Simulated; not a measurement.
# Zn6Sb4, r2SCAN: a self-consistent calculation at fixed positions

Program: an electronic-structure code (development build), plane waves with its own PAW datasets. The cell is a known structure type with other elements put in, then strained and with its atoms displaced. It was generated, and needn't be a real material.

## Input

Lengths are in Å, energies in eV and positions fractional. Keys for the starting density, mixing and convergence are left out.

```yaml
crystal:
  lattice:
    - [5.9966, -0.061413, -0.043313]
    - [-0.061413, 6.049092, -0.006591]
    - [-0.043313, -0.006591, 6.02479]
  atoms:
    - { symbol: Zn, position: [0.013922, 0.522234, 0.573367] }
    - { symbol: Zn, position: [0.98346, 0.494731, 0.010658] }
    - { symbol: Zn, position: [0.495271, 0.987389, 0.503235] }
    - { symbol: Zn, position: [0.038027, 0.963074, 0.495544] }
    - { symbol: Zn, position: [0.520449, 0.98474, 0.040214] }
    - { symbol: Zn, position: [0.552727, 0.479911, 0.002559] }
    - { symbol: Sb, position: [0.272488, 0.232736, 0.212292] }
    - { symbol: Sb, position: [0.308162, 0.682487, 0.767243] }
    - { symbol: Sb, position: [0.79499, 0.700262, 0.206386] }
    - { symbol: Sb, position: [0.698063, 0.22488, 0.69507] }
kpoints:
  mp_grid: { grid: [3, 3, 3], shift: [0.0, 0.5, 0.5] }
magnetization:
  spin_polarized: false
scf:
  occupations: { method: fermi_dirac }
  lower_state_search: "off"
hamiltonian:
  pseudopotentials: { kind: paw }
  xc: r2scan
basis:
  ecutwfc: 500
```

## Result

- Free energy: -45944.7791 eV per cell, -4594.4779 eV per atom (its zero depends on the PAW datasets)
- Energy extrapolated to zero smearing: -45944.7493 eV per cell
- Valence electrons: 132
- k-points at the start of the run: 14
- Spin: not polarised

Electrons near each atom are the smooth valence density's integral over a sphere (radii in Å: Zn 1.40, Sb 1.40). The spheres may overlap, only waves up to 11 Å⁻¹ are summed, and the values aren't ionic charges.

| Atom | Electrons |
|---|---|
| Zn 1 | 11.43 |
| Zn 2 | 11.85 |
| Zn 3 | 11.62 |
| Zn 4 | 11.16 |
| Zn 5 | 11.45 |
| Zn 6 | 11.86 |
| Sb 7 | 13.35 |
| Sb 8 | 13.44 |
| Sb 9 | 13.67 |
| Sb 10 | 13.43 |

Long-wave Fourier components of the smooth valence density, as its integral over the cell times exp(-iG·r), in electrons:

| h k l | d, Å | Re | Im |
|---|---|---|---|
| 0 1 0 | 6.048 | -5.99 | 2.58 |
| 0 0 1 | 6.024 | 4.35 | 1.11 |
| 1 0 0 | 5.995 | -6.66 | 1.96 |
| 1 -1 0 | 4.302 | -20.1 | -10.4 |
| 1 0 -1 | 4.280 | -16.8 | 7.43 |
| 0 1 -1 | 4.273 | -21.7 | 7.02 |
| 0 1 1 | 4.263 | -23.0 | -6.49 |
| 1 0 1 | 4.219 | -15.3 | 1.37 |
| 1 1 0 | 4.215 | -20.5 | 3.98 |
| 1 -1 -1 | 3.515 | 19.7 | 36.2 |
| 1 -1 1 | 3.487 | -6.10 | -34.8 |
| 1 1 -1 | 3.473 | -2.07 | -40.9 |
| 1 1 1 | 3.435 | -13.7 | 30.4 |
| 0 2 0 | 3.024 | 18.6 | -9.73 |

This state isn't known to be the ground state.
